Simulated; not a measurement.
# Bi4La2Au2, a composed functional: a self-consistent calculation at fixed positions

Program: an electronic-structure code (development build), plane waves with its own PAW datasets. The cell matches entry 1561799 of the Crystallography Open Database, at 1.016 times its volume per atom.

## Input

Lengths are in Å, energies in eV and positions fractional. Keys for the starting density, mixing and convergence are left out.

```yaml
crystal:
  lattice:
    - [4.646932, 0.0, 0.0]
    - [0.0, 4.646932, 0.0]
    - [0.0, 0.0, 9.987437]
  atoms:
    - { symbol: Bi, position: [0.25, 0.25, 0.818] }
    - { symbol: Bi, position: [0.75, 0.75, 0.182] }
    - { symbol: La, position: [0.75, 0.75, 0.7622] }
    - { symbol: La, position: [0.25, 0.25, 0.2378] }
    - { symbol: Bi, position: [0.75, 0.25, 0.5] }
    - { symbol: Bi, position: [0.25, 0.75, 0.5] }
    - { symbol: Au, position: [0.75, 0.25, 0.0] }
    - { symbol: Au, position: [0.25, 0.75, 0.0] }
kpoints:
  mp_grid: { grid: [3, 3, 1], shift: [0, 0, 0] }
magnetization:
  spin_polarized: false
scf:
  occupations: { method: fermi_dirac }
hamiltonian:
  pseudopotentials: { kind: paw }
  xc: { exchange: pbe, correlation: pbe, exx: { coeff: 0.35 } }
basis:
  ecutwfc: 420
```

## Result

The hybrid ran on the mesh above. Its free energy and density were then corrected to a 4×4×2 mesh, by adding the change that a PBE run showed between the two meshes.

- Free energy: -88404.5811 eV per cell, -11050.5726 eV per atom (its zero depends on the PAW datasets)
- Valence electrons: 120
- k-points at the start of the run: 3
- Spin: not polarised

Electrons near each atom are the smooth valence density's integral over a sphere (radii in Å: Bi 1.40, La 1.40, Au 1.40). The spheres may overlap, only waves up to 11 Å⁻¹ are summed, and the values aren't ionic charges.

| Atom | Electrons |
|---|---|
| Bi 1 | 12.95 |
| Bi 2 | 12.95 |
| La 3 | 8.13 |
| La 4 | 8.13 |
| Bi 5 | 12.85 |
| Bi 6 | 12.85 |
| Au 7 | 17.89 |
| Au 8 | 17.89 |

Long-wave Fourier components of the smooth valence density, as its integral over the cell times exp(-iG·r), in electrons:

| h k l | d, Å | Re | Im |
|---|---|---|---|
| 0 0 1 | 9.987 | 21.3 | 0.00 |
| 0 0 2 | 4.994 | 25.2 | 0.00 |
| 0 1 1 | 4.213 | 6.90 | 0.00 |
| 0 1 -1 | 4.213 | -6.90 | 0.00 |
| 1 0 1 | 4.213 | 6.90 | 0.00 |
| 1 0 -1 | 4.213 | -6.90 | 0.00 |
| 0 1 2 | 3.402 | 12.0 | 0.00 |
| 0 1 -2 | 3.402 | -12.0 | 0.00 |
| 1 0 2 | 3.402 | 12.0 | 0.00 |
| 1 0 -2 | 3.402 | -12.0 | 0.00 |
| 0 0 3 | 3.329 | -10.8 | 0.00 |
| 1 1 0 | 3.286 | 16.4 | 0.00 |
| 1 -1 0 | 3.286 | -16.4 | 0.00 |
| 1 1 1 | 3.121 | 0.39 | 0.00 |

This state isn't known to be the ground state.
